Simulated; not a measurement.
# Ba2CuZnF2, a composed functional: a self-consistent calculation at fixed positions

Program: an electronic-structure code (development build), plane waves with its own PAW datasets. The cell is a known structure type with other elements put in, at an estimated volume. It was generated, and needn't be a real material.

## Input

Lengths are in Å, energies in eV and positions fractional. Keys for the starting density, mixing and convergence are left out.

```yaml
crystal:
  lattice:
    - [4.106846, 0.0, 0.0]
    - [-2.053423, 3.556638, 0.0]
    - [-2.053423, 1.185546, 9.406758]
  atoms:
    - { symbol: Ba, position: [0.7475, 0.2525, 0.2425] }
    - { symbol: Ba, position: [0.2525, 0.7475, 0.7575] }
    - { symbol: Cu, position: [0.5, 0.5, 0.5], spin: 1.0 }
    - { symbol: Zn, position: [0.0, 0.0, 0.0] }
    - { symbol: F, position: [0.439, 0.561, 0.317] }
    - { symbol: F, position: [0.561, 0.439, 0.683] }
kpoints:
  mp_grid: { grid: [3, 3, 1], shift: [0, 0, 0] }
magnetization:
  spin_polarized: true
scf:
  occupations: { method: fermi_dirac, width: 0.0297 }
  lower_state_search: full
hamiltonian:
  pseudopotentials: { kind: paw }
  xc:
    exchange: pbe
    correlation: pbe
    exx: { coeff: 0.251, omega: 0.15 }
basis:
  ecutwfc: 420
```

## Result

- Free energy: -23469.4709 eV per cell, -3911.5785 eV per atom (its zero depends on the PAW datasets)
- Energy extrapolated to zero smearing: -23469.4707 eV per cell
- Valence electrons: 65
- Spin: collinear
- Total spin moment of the cell: about 1.2 μB

Electrons near each atom are the smooth valence density's integral over a sphere (radii in Å: Ba 1.40, Cu 1.40, Zn 1.40, F 0.96). The spheres may overlap, only waves up to 11 Å⁻¹ are summed, and the values aren't ionic charges. The spin moments are the program's own, from other spheres that don't overlap.

| Atom | Electrons | Spin moment, μB |
|---|---|---|
| Ba 1 | 7.45 | 0.07 |
| Ba 2 | 7.44 | 0.07 |
| Cu 3 | 19.66 | -0.16 |
| Zn 4 | 11.14 | 0.46 |
| F 5 | 6.87 | -0.02 |
| F 6 | 6.87 | -0.02 |

Long-wave Fourier components of the smooth valence density, as its integral over the cell times exp(-iG·r), in electrons:

| h k l | d, Å | Re | Im |
|---|---|---|---|
| 0 0 1 | 9.407 | -11.6 | 0.00 |
| 0 0 2 | 4.703 | 6.57 | -0.01 |
| 0 1 0 | 3.529 | -17.3 | -0.02 |
| 1 0 0 | 3.529 | -17.3 | 0.02 |
| 1 -1 -1 | 3.529 | -17.3 | -0.02 |
| 0 1 1 | 3.449 | 24.2 | 0.02 |
| 1 0 -1 | 3.449 | 24.2 | -0.02 |
| 1 -1 0 | 3.449 | 24.3 | 0.02 |
| 0 1 -1 | 3.176 | 31.7 | 0.01 |
| 1 0 1 | 3.176 | 31.7 | -0.01 |
| 1 -1 -2 | 3.176 | 31.7 | 0.02 |
| 0 0 3 | 3.136 | 3.18 | 0.01 |
| 0 1 2 | 3.009 | -2.84 | -0.02 |
| 1 0 -2 | 3.009 | -2.84 | 0.02 |

This state isn't known to be the ground state.
